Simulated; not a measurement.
# Mn2P2, r2SCAN +U: a self-consistent calculation at fixed positions

Program: an electronic-structure code (development build), plane waves with its own PAW datasets. The cell is a known structure type with other elements put in, at an estimated volume. It was generated, and needn't be a real material.

## Input

Lengths are in Å, energies in eV and positions fractional. Keys for the starting density, mixing and convergence are left out.

```yaml
crystal:
  lattice:
    - [2.52849258, 2.52849258, 0.0]
    - [-2.52849258, 2.52849258, 0.0]
    - [0.0, 0.0, 5.05698516]
  atoms:
    - { symbol: Mn, position: [0.0, 0.0, 0.0], spin: 4.0 }
    - { symbol: Mn, position: [0.5, 0.5, 0.5], spin: 4.0 }
    - { symbol: P, position: [0.0, 0.0, 0.5] }
    - { symbol: P, position: [0.5, 0.5, 0.0] }
kpoints:
  mp_grid: { grid: [5, 5, 4], shift: [0.0, 0.0, 0.5] }
magnetization:
  spin_polarized: true
scf:
  occupations: { method: fermi_dirac }
hamiltonian:
  pseudopotentials: { kind: paw }
  xc: r2scan
  hubbard:
    projectors: all-electron-ortho-atomic
    sites: [{ species: Mn, l: d, u_eff: 4.3 }]
basis:
  ecutwfc: 500
```

## Result

- Free energy: -9325.4117 eV per cell, -2331.3529 eV per atom (its zero depends on the PAW datasets)
- Energy extrapolated to zero smearing: -9325.3935 eV per cell
- Valence electrons: 40
- k-points at the start of the run: 12
- Spin: collinear
- Total spin moment of the cell: about 8.1 μB

Electrons near each atom are the smooth valence density's integral over a sphere (radii in Å: Mn 1.40, P 1.39). The spheres may overlap, only waves up to 11 Å⁻¹ are summed, and the values aren't ionic charges. The spin moments are the program's own, from other spheres that don't overlap.

| Atom | Electrons | Spin moment, μB |
|---|---|---|
| Mn 1 | 14.19 | 4.23 |
| Mn 2 | 14.19 | 4.23 |
| P 3 | 4.70 | -0.34 |
| P 4 | 4.70 | -0.34 |

Long-wave Fourier components of the smooth valence density, as the integral over the cell of the density times exp(-iG·r), in electrons:

| h k l | d, Å | Re | Im |
|---|---|---|---|
| 0 1 1 | 2.920 | 16.8 | 0.00 |
| 0 1 -1 | 2.920 | 16.8 | 0.00 |
| 1 0 1 | 2.920 | 16.8 | 0.00 |
| 1 0 -1 | 2.920 | 16.8 | 0.00 |
| 0 0 2 | 2.529 | 20.6 | 0.00 |
| 1 1 0 | 2.529 | 20.6 | 0.00 |
| 1 -1 0 | 2.529 | 20.6 | 0.00 |
| 0 2 0 | 1.788 | 13.4 | 0.00 |
| 1 1 2 | 1.788 | 13.4 | 0.00 |
| 1 1 -2 | 1.788 | 13.4 | 0.00 |
| 1 -1 2 | 1.788 | 13.4 | 0.00 |
| 1 -1 -2 | 1.788 | 13.4 | 0.00 |
| 2 0 0 | 1.788 | 13.4 | 0.00 |
| 0 1 3 | 1.525 | 11.2 | 0.00 |

This state isn't known to be the ground state.
